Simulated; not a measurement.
# Cr8Ti4, r2SCAN: a self-consistent calculation at fixed positions

Program: an electronic-structure code (development build), plane waves with its own PAW datasets. The cell is strained, with displaced atoms. It was generated, and needn't be a real material.

## Input

Lengths are in Å, energies in eV and positions fractional. Keys for the starting density, mixing and convergence are left out.

```yaml
crystal:
  lattice:
    - [4.916282, 0.000257, -0.001496]
    - [-2.457918, 4.259104, -0.000392]
    - [-0.002429, -0.002137, 7.983609]
  atoms:
    - { symbol: Cr, position: [0.859529, 0.684521, 0.262129] }
    - { symbol: Cr, position: [0.157413, 0.829587, 0.768443] }
    - { symbol: Cr, position: [0.320005, 0.147836, 0.260188] }
    - { symbol: Cr, position: [0.20029, 0.384789, 0.738981] }
    - { symbol: Cr, position: [0.853058, 0.156414, 0.25263] }
    - { symbol: Cr, position: [0.664967, 0.864882, 0.740985] }
    - { symbol: Cr, position: [0.041439, 0.016882, 0.977363] }
    - { symbol: Cr, position: [0.989264, 0.011402, 0.502196] }
    - { symbol: Ti, position: [0.352045, 0.645183, 0.05559] }
    - { symbol: Ti, position: [0.630454, 0.329492, 0.556211] }
    - { symbol: Ti, position: [0.354863, 0.66087, 0.45199] }
    - { symbol: Ti, position: [0.681889, 0.353241, 0.933328] }
kpoints:
  mp_grid: { grid: [4, 4, 3], shift: [0.0, 0.0, 0.5] }
magnetization:
  spin_polarized: false
scf:
  occupations: { method: methfessel_paxton, width: 0.0363 }
  lower_state_search: "off"
hamiltonian:
  pseudopotentials: { kind: paw }
  xc: r2scan
basis:
  ecutwfc: 500
```

## Result

- Free energy: -37076.1348 eV per cell, -3089.6779 eV per atom (its zero depends on the PAW datasets)
- Energy extrapolated to zero smearing: -37076.1344 eV per cell
- Valence electrons: 160
- k-points at the start of the run: 26
- Spin: not polarised

Electrons near each atom are the smooth valence density's integral over a sphere (radii in Å: Cr 1.40, Ti 1.40). The spheres may overlap, only waves up to 11 Å⁻¹ are summed, and the values aren't ionic charges.

| Atom | Electrons |
|---|---|
| Cr 1 | 13.83 |
| Cr 2 | 14.07 |
| Cr 3 | 13.88 |
| Cr 4 | 13.96 |
| Cr 5 | 13.83 |
| Cr 6 | 13.94 |
| Cr 7 | 13.94 |
| Cr 8 | 14.00 |
| Ti 9 | 10.84 |
| Ti 10 | 10.93 |
| Ti 11 | 10.97 |
| Ti 12 | 10.86 |

Long-wave Fourier components of the smooth valence density, as its integral over the cell times exp(-iG·r), in electrons:

| h k l | d, Å | Re | Im |
|---|---|---|---|
| 0 0 1 | 7.984 | -2.78 | 3.23 |
| 0 1 0 | 4.259 | 15.2 | 0.48 |
| 1 0 0 | 4.258 | 14.3 | -4.69 |
| 1 -1 0 | 4.258 | 19.1 | 2.26 |
| 0 0 2 | 3.992 | -17.1 | 6.20 |
| 0 1 -1 | 3.759 | 6.98 | 3.63 |
| 1 0 -1 | 3.758 | -5.28 | 0.34 |
| 1 -1 -1 | 3.757 | 5.80 | -0.46 |
| 0 1 1 | 3.757 | -9.01 | -1.66 |
| 1 -1 1 | 3.756 | -10.5 | -6.57 |
| 1 0 1 | 3.756 | 10.1 | -6.78 |
| 1 0 -2 | 2.913 | -5.27 | -5.55 |
| 0 1 -2 | 2.913 | -2.95 | -6.60 |
| 1 -1 -2 | 2.913 | -4.56 | -0.68 |

This state isn't known to be the ground state.
